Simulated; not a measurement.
# Ba2Ag4O4, r2SCAN: a self-consistent calculation at fixed positions

Program: an electronic-structure code (development build), plane waves with its own PAW datasets. The cell is a known structure type with other elements put in, at an estimated volume. It was generated, and needn't be a real material.

## Input

Lengths are in Å, energies in eV and positions fractional. Keys for the starting density, mixing and convergence are left out.

```yaml
crystal:
  lattice:
    - [0.0, 6.110532, 0.0]
    - [6.110532, 0.0, 0.0]
    - [3.055266, 3.055266, -5.37368]
  atoms:
    - { symbol: Ba, position: [0.875, 0.125, 0.75] }
    - { symbol: Ba, position: [0.125, 0.875, 0.25] }
    - { symbol: Ag, position: [0.5, 0.5, 0.0] }
    - { symbol: Ag, position: [0.5, 0.0, 0.5] }
    - { symbol: Ag, position: [0.0, 0.5, 0.0] }
    - { symbol: Ag, position: [0.5, 0.5, 0.5] }
    - { symbol: O, position: [0.385, 0.135, 0.73] }
    - { symbol: O, position: [0.135, 0.385, 0.23] }
    - { symbol: O, position: [0.615, 0.865, 0.27] }
    - { symbol: O, position: [0.865, 0.615, 0.77] }
kpoints:
  mp_grid: { grid: [4, 4, 4], shift: [0.0, 0.0, 0.0] }
magnetization:
  spin_polarized: false
scf:
  occupations: { method: fermi_dirac, width: 0.0101 }
  lower_state_search: "off"
hamiltonian:
  pseudopotentials: { kind: paw }
  xc: r2scan
basis:
  ecutwfc: 500
```

## Result

- Free energy: -44620.3975 eV per cell, -4462.0398 eV per atom (its zero depends on the PAW datasets)
- Energy extrapolated to zero smearing: -44620.3975 eV per cell
- Valence electrons: 120
- k-points at the start of the run: 13
- Spin: not polarised

Electrons near each atom are the smooth valence density's integral over a sphere (radii in Å: Ba 1.40, Ag 1.40, O 0.95). The spheres may overlap, only waves up to 11 Å⁻¹ are summed, and the values aren't ionic charges.

| Atom | Electrons |
|---|---|
| Ba 1 | 7.31 |
| Ba 2 | 7.31 |
| Ag 3 | 18.39 |
| Ag 4 | 18.39 |
| Ag 5 | 18.39 |
| Ag 6 | 18.39 |
| O 7 | 5.69 |
| O 8 | 5.69 |
| O 9 | 5.69 |
| O 10 | 5.69 |

Long-wave Fourier components of the smooth valence density, as its integral over the cell times exp(-iG·r), in electrons:

| h k l | d, Å | Re | Im |
|---|---|---|---|
| 0 1 0 | 5.312 | -24.5 | 0.00 |
| 0 1 1 | 5.312 | -24.5 | 0.00 |
| 1 0 0 | 5.312 | -24.5 | 0.00 |
| 1 0 1 | 5.312 | 24.5 | 0.00 |
| 1 1 0 | 3.367 | -10.9 | 0.00 |
| 1 1 2 | 3.367 | 10.9 | 0.00 |
| 1 -1 1 | 3.367 | 10.9 | 0.00 |
| 1 -1 -1 | 3.367 | -10.9 | 0.00 |
| 0 1 2 | 3.091 | -33.0 | 0.00 |
| 0 1 -1 | 3.091 | -33.0 | 0.00 |
| 1 0 2 | 3.091 | -33.0 | 0.00 |
| 1 0 -1 | 3.091 | 33.0 | 0.00 |
| 0 2 1 | 3.055 | 25.3 | 0.00 |
| 2 0 1 | 3.055 | -25.3 | 0.00 |

This state isn't known to be the ground state.
